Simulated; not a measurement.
# In2Y4Ge4, LDA: a self-consistent calculation at fixed positions

Program: an electronic-structure code (development build), plane waves with its own PAW datasets. The cell is a known structure type with other elements put in, at an estimated volume. It was generated, and needn't be a real material.

## Input

Lengths are in Å, energies in eV and positions fractional. Keys for the starting density, mixing and convergence are left out.

```yaml
crystal:
  lattice:
    - [7.370175, 0.0, 0.0]
    - [0.0, 7.370175, 0.0]
    - [0.0, 0.0, 4.269303]
  atoms:
    - { symbol: In, position: [0.0, 0.0, 0.0] }
    - { symbol: In, position: [0.5, 0.5, 0.0] }
    - { symbol: "Y", position: [0.17965, 0.67965, 0.5] }
    - { symbol: "Y", position: [0.32035, 0.17965, 0.5] }
    - { symbol: "Y", position: [0.82035, 0.32035, 0.5] }
    - { symbol: "Y", position: [0.67965, 0.82035, 0.5] }
    - { symbol: Ge, position: [0.38192, 0.88192, 0.0] }
    - { symbol: Ge, position: [0.11808, 0.38192, 0.0] }
    - { symbol: Ge, position: [0.61808, 0.11808, 0.0] }
    - { symbol: Ge, position: [0.88192, 0.61808, 0.0] }
kpoints:
  mp_grid: { grid: [3, 3, 4], shift: [0.5, 0.5, 0.5] }
magnetization:
  spin_polarized: false
scf:
  occupations: { method: fermi_dirac, width: 0.0121 }
  lower_state_search: "off"
hamiltonian:
  pseudopotentials: { kind: paw }
  xc: lda
basis:
  ecutwfc: 420
```

## Result

- Free energy: -42767.2452 eV per cell, -4276.7245 eV per atom (its zero depends on the PAW datasets)
- Energy extrapolated to zero smearing: -42767.2423 eV per cell
- Valence electrons: 126
- k-points at the start of the run: 6
- Spin: not polarised

Electrons near each atom are the smooth valence density's integral over a sphere (radii in Å: In 1.40, Y 1.40, Ge 1.40). The spheres may overlap, only waves up to 11 Å⁻¹ are summed, and the values aren't ionic charges.

| Atom | Electrons |
|---|---|
| In 1 | 11.46 |
| In 2 | 11.46 |
| Y 3 | 8.88 |
| Y 4 | 8.88 |
| Y 5 | 8.88 |
| Y 6 | 8.88 |
| Ge 7 | 13.11 |
| Ge 8 | 13.11 |
| Ge 9 | 13.11 |
| Ge 10 | 13.11 |

Long-wave Fourier components of the smooth valence density, as its integral over the cell times exp(-iG·r), in electrons:

| h k l | d, Å | Re | Im |
|---|---|---|---|
| 1 1 0 | 5.212 | -11.3 | 0.00 |
| 1 -1 0 | 5.212 | -11.3 | 0.00 |
| 0 0 1 | 4.269 | 36.0 | 0.00 |
| 0 2 0 | 3.685 | 5.12 | 0.00 |
| 2 0 0 | 3.685 | 5.12 | 0.00 |
| 1 1 1 | 3.303 | -1.58 | 0.00 |
| 1 1 -1 | 3.303 | -1.58 | 0.00 |
| 1 -1 1 | 3.303 | -1.58 | 0.00 |
| 1 -1 -1 | 3.303 | -1.58 | 0.00 |
| 1 2 0 | 3.296 | 11.5 | 0.00 |
| 1 -2 0 | 3.296 | -11.5 | 0.00 |
| 2 1 0 | 3.296 | -11.5 | 0.00 |
| 2 -1 0 | 3.296 | 11.5 | 0.00 |
| 0 2 1 | 2.790 | 29.3 | 0.00 |

This state isn't known to be the ground state.
